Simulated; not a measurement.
# Li2O8P2Ni2, PBE: a self-consistent calculation at fixed positions

Program: an electronic-structure code (development build), plane waves with its own PAW datasets. The cell is disordered. It was generated, and needn't be a real material.

## Input

Lengths are in Å, energies in eV and positions fractional. Keys for the starting density, mixing and convergence are left out.

```yaml
crystal:
  lattice:
    - [6.071469, 0.168102, 0.890735]
    - [-0.519533, 4.577036, -0.037961]
    - [0.557547, -0.941471, 5.447627]
  atoms:
    - { symbol: Li, position: [0.850651, 0.340696, 0.647322] }
    - { symbol: Li, position: [0.441683, 0.872535, 0.842036] }
    - { symbol: O, position: [0.208441, 0.415804, 0.742363] }
    - { symbol: O, position: [0.824554, 0.539702, 0.129961] }
    - { symbol: O, position: [0.253424, 0.785745, 0.220605] }
    - { symbol: O, position: [0.223507, 0.401118, 0.065044] }
    - { symbol: P, position: [0.547393, 0.77436, 0.360425] }
    - { symbol: P, position: [0.128872, 0.788077, 0.605534] }
    - { symbol: O, position: [0.572054, 0.500995, 0.998963] }
    - { symbol: O, position: [0.077984, 0.735044, 0.985357] }
    - { symbol: O, position: [0.965007, 0.908955, 0.311438] }
    - { symbol: O, position: [0.790664, 0.829439, 0.606773] }
    - { symbol: Ni, position: [0.381926, 0.250368, 0.342037] }
    - { symbol: Ni, position: [0.80144, 0.045976, 0.033248] }
kpoints:
  mp_grid: { grid: [3, 4, 4], shift: [0.0, 0.0, 0.0] }
magnetization:
  spin_polarized: false
scf:
  occupations: { method: tetrahedron }
  lower_state_search: "off"
hamiltonian:
  pseudopotentials: { kind: paw }
  xc: pbe
basis:
  ecutwfc: 420
```

## Result

- Free energy: -18111.7236 eV per cell, -1293.6945 eV per atom (its zero depends on the PAW datasets)
- Valence electrons: 100
- k-points at the start of the run: 26
- Spin: not polarised

Electrons near each atom are the smooth valence density's integral over a sphere (radii in Å: Li 1.40, O 0.95, P 1.39, Ni 1.38). The spheres may overlap, only waves up to 11 Å⁻¹ are summed, and the values aren't ionic charges.

| Atom | Electrons |
|---|---|
| Li 1 | 2.63 |
| Li 2 | 2.84 |
| O 3 | 5.42 |
| O 4 | 5.40 |
| O 5 | 5.50 |
| O 6 | 5.33 |
| P 7 | 4.52 |
| P 8 | 4.41 |
| O 9 | 5.40 |
| O 10 | 5.46 |
| O 11 | 5.42 |
| O 12 | 5.49 |
| Ni 13 | 17.29 |
| Ni 14 | 17.21 |

Long-wave Fourier components of the smooth valence density, as its integral over the cell times exp(-iG·r), in electrons:

| h k l | d, Å | Re | Im |
|---|---|---|---|
| 1 0 0 | 5.958 | 2.50 | -1.00 |
| 0 0 1 | 5.317 | 15.8 | -20.6 |
| 0 1 0 | 4.521 | 5.07 | -1.28 |
| 1 0 1 | 4.504 | 3.59 | 20.5 |
| 0 1 -1 | 3.782 | 6.24 | 7.31 |
| 1 -1 0 | 3.678 | 14.3 | 2.08 |
| 1 0 -1 | 3.586 | 13.2 | 5.96 |
| 1 1 0 | 3.529 | 0.03 | 28.6 |
| 1 -1 1 | 3.522 | -20.1 | 6.48 |
| 0 1 1 | 3.183 | -6.54 | -2.46 |
| 2 0 0 | 2.979 | -17.0 | 19.1 |
| 1 1 -1 | 2.942 | 6.88 | 5.60 |
| 1 1 1 | 2.938 | 21.4 | 3.39 |
| 2 0 1 | 2.892 | 5.37 | -6.97 |

This state isn't known to be the ground state.
